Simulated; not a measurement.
# Zr4Ga4Ni8, PBE: a self-consistent calculation at fixed positions

Program: an electronic-structure code (development build), plane waves with its own PAW datasets. The cell is strained, with displaced atoms. It was generated, and needn't be a real material.

## Input

Lengths are in Å, energies in eV and positions fractional. Keys for the starting density, mixing and convergence are left out.

```yaml
crystal:
  lattice:
    - [-3.076083, 6.160778, 3.090679]
    - [3.078147, -3.073898, 6.170441]
    - [3.088963, 3.086406, 0.000846]
  atoms:
    - { symbol: Zr, position: [0.24313, 0.377488, 0.878214] }
    - { symbol: Zr, position: [0.252763, 0.873229, 0.369096] }
    - { symbol: Zr, position: [0.749897, 0.131353, 0.616509] }
    - { symbol: Zr, position: [0.754172, 0.625989, 0.123163] }
    - { symbol: Ga, position: [0.007651, 0.001957, 0.013704] }
    - { symbol: Ga, position: [0.001464, 0.499076, 0.495083] }
    - { symbol: Ga, position: [0.494561, 0.750177, 0.755982] }
    - { symbol: Ga, position: [0.495161, 0.257853, 0.25637] }
    - { symbol: Ni, position: [0.119894, 0.187435, 0.443979] }
    - { symbol: Ni, position: [0.127788, 0.681398, 0.932624] }
    - { symbol: Ni, position: [0.62695, 0.93635, 0.180335] }
    - { symbol: Ni, position: [0.626953, 0.438982, 0.683149] }
    - { symbol: Ni, position: [0.38142, 0.569364, 0.311052] }
    - { symbol: Ni, position: [0.378881, 0.066602, 0.816843] }
    - { symbol: Ni, position: [0.876227, 0.312512, 0.066691] }
    - { symbol: Ni, position: [0.876343, 0.811697, 0.555503] }
kpoints:
  mp_grid: { grid: [3, 3, 4], shift: [0.0, 0.0, 0.0] }
magnetization:
  spin_polarized: false
scf:
  occupations: { method: fermi_dirac }
  lower_state_search: "off"
hamiltonian:
  pseudopotentials: { kind: paw }
  xc: pbe
basis:
  ecutwfc: 420
```

## Result

- Free energy: -78593.8564 eV per cell, -4912.1160 eV per atom (its zero depends on the PAW datasets)
- Energy extrapolated to zero smearing: -78593.6438 eV per cell
- Valence electrons: 244
- k-points at the start of the run: 19
- Spin: not polarised

Electrons near each atom are the smooth valence density's integral over a sphere (radii in Å: Zr 1.40, Ga 1.40, Ni 1.38). The spheres may overlap, only waves up to 11 Å⁻¹ are summed, and the values aren't ionic charges.

| Atom | Electrons |
|---|---|
| Zr 1 | 10.10 |
| Zr 2 | 10.07 |
| Zr 3 | 10.10 |
| Zr 4 | 10.10 |
| Ga 5 | 12.14 |
| Ga 6 | 12.17 |
| Ga 7 | 12.16 |
| Ga 8 | 12.13 |
| Ni 9 | 17.77 |
| Ni 10 | 17.80 |
| Ni 11 | 17.71 |
| Ni 12 | 17.76 |
| Ni 13 | 17.78 |
| Ni 14 | 17.75 |
| Ni 15 | 17.78 |
| Ni 16 | 17.72 |

Long-wave Fourier components of the smooth valence density, as the integral over the cell of the density times exp(-iG·r), in electrons:

| h k l | d, Å | Re | Im |
|---|---|---|---|
| 0 1 0 | 7.438 | -1.70 | 0.06 |
| 1 0 0 | 7.120 | 0.42 | -0.38 |
| 1 -1 0 | 5.649 | -0.84 | 1.32 |
| 1 1 0 | 4.753 | 0.56 | -1.72 |
| 0 0 1 | 4.175 | -0.02 | -1.91 |
| 1 0 1 | 4.174 | 0.38 | -2.71 |
| 0 1 1 | 3.723 | 1.56 | -0.05 |
| 1 -1 1 | 3.720 | -0.78 | -0.66 |
| 0 2 0 | 3.719 | -1.30 | -1.43 |
| 1 1 1 | 3.566 | 7.76 | -1.96 |
| 0 1 -1 | 3.564 | 10.8 | 1.70 |
| 2 0 0 | 3.560 | 13.4 | 0.12 |
| 1 -2 0 | 3.556 | 13.2 | 0.42 |
| 2 -1 0 | 3.449 | 1.10 | 1.47 |

This state isn't known to be the ground state. Spin polarisation was switched off, and a magnetic state may lie much lower.
